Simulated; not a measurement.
# Rh2LuSi2, a composed functional: a self-consistent calculation at fixed positions

Program: an electronic-structure code (development build), plane waves with its own PAW datasets. The cell matches entry 1537999 of the Crystallography Open Database, at 1.036 times its volume per atom.

## Input

Lengths are in Å, energies in eV and positions fractional. Keys for the starting density, mixing and convergence are left out.

```yaml
crystal:
  lattice:
    - [0.0, 4.047485, 0.0]
    - [4.047485, 0.0, 0.0]
    - [2.023743, 2.023743, -4.993585]
  atoms:
    - { symbol: Rh, position: [0.75, 0.25, 0.5] }
    - { symbol: Rh, position: [0.25, 0.75, 0.5] }
    - { symbol: Lu, position: [0.0, 0.0, 0.0] }
    - { symbol: Si, position: [0.362, 0.362, 0.276] }
    - { symbol: Si, position: [0.638, 0.638, 0.724] }
kpoints:
  mp_grid: { grid: [3, 3, 3], shift: [0, 0, 0] }
magnetization:
  spin_polarized: false
scf:
  occupations: { method: cold, width: 0.1244 }
hamiltonian:
  pseudopotentials: { kind: paw }
  xc:
    exchange: pbe
    correlation: pbe
    exx: { coeff: 0.317, omega: 0.212 }
basis:
  ecutwfc: 420
```

## Result

The hybrid ran on the mesh above. Its free energy and density were then corrected to a 5×5×4 mesh, by adding the change that a PBE run showed between the two meshes.

- Free energy: -28821.5909 eV per cell, -5764.3182 eV per atom (its zero depends on the PAW datasets)
- Valence electrons: 67
- k-points at the start of the run: 6
- Spin: not polarised

Electrons near each atom are the smooth valence density's integral over a sphere (radii in Å: Rh 1.40, Lu 1.40, Si 1.40). The spheres may overlap, only waves up to 11 Å⁻¹ are summed, and the values aren't ionic charges.

| Atom | Electrons |
|---|---|
| Rh 1 | 16.80 |
| Rh 2 | 16.80 |
| Lu 3 | 22.70 |
| Si 4 | 4.01 |
| Si 5 | 4.01 |

Long-wave Fourier components of the smooth valence density, as its integral over the cell times exp(-iG·r), in electrons:

| h k l | d, Å | Re | Im |
|---|---|---|---|
| 0 0 1 | 4.994 | -8.09 | 0.00 |
| 0 1 0 | 3.751 | 16.9 | 0.00 |
| 0 1 1 | 3.751 | 16.9 | 0.00 |
| 1 0 0 | 3.751 | 16.9 | 0.00 |
| 1 0 1 | 3.751 | 16.9 | 0.00 |
| 1 1 1 | 2.862 | -2.22 | 0.00 |
| 1 -1 0 | 2.862 | -2.22 | 0.00 |
| 0 1 -1 | 2.571 | 16.5 | 0.00 |
| 1 0 -1 | 2.571 | 16.5 | 0.00 |
| 0 1 2 | 2.571 | 16.5 | 0.00 |
| 1 0 2 | 2.571 | 16.5 | 0.00 |
| 0 0 2 | 2.497 | 31.9 | 0.00 |
| 1 1 0 | 2.483 | 32.7 | 0.00 |
| 1 1 2 | 2.483 | 32.7 | 0.00 |

This state isn't known to be the ground state.
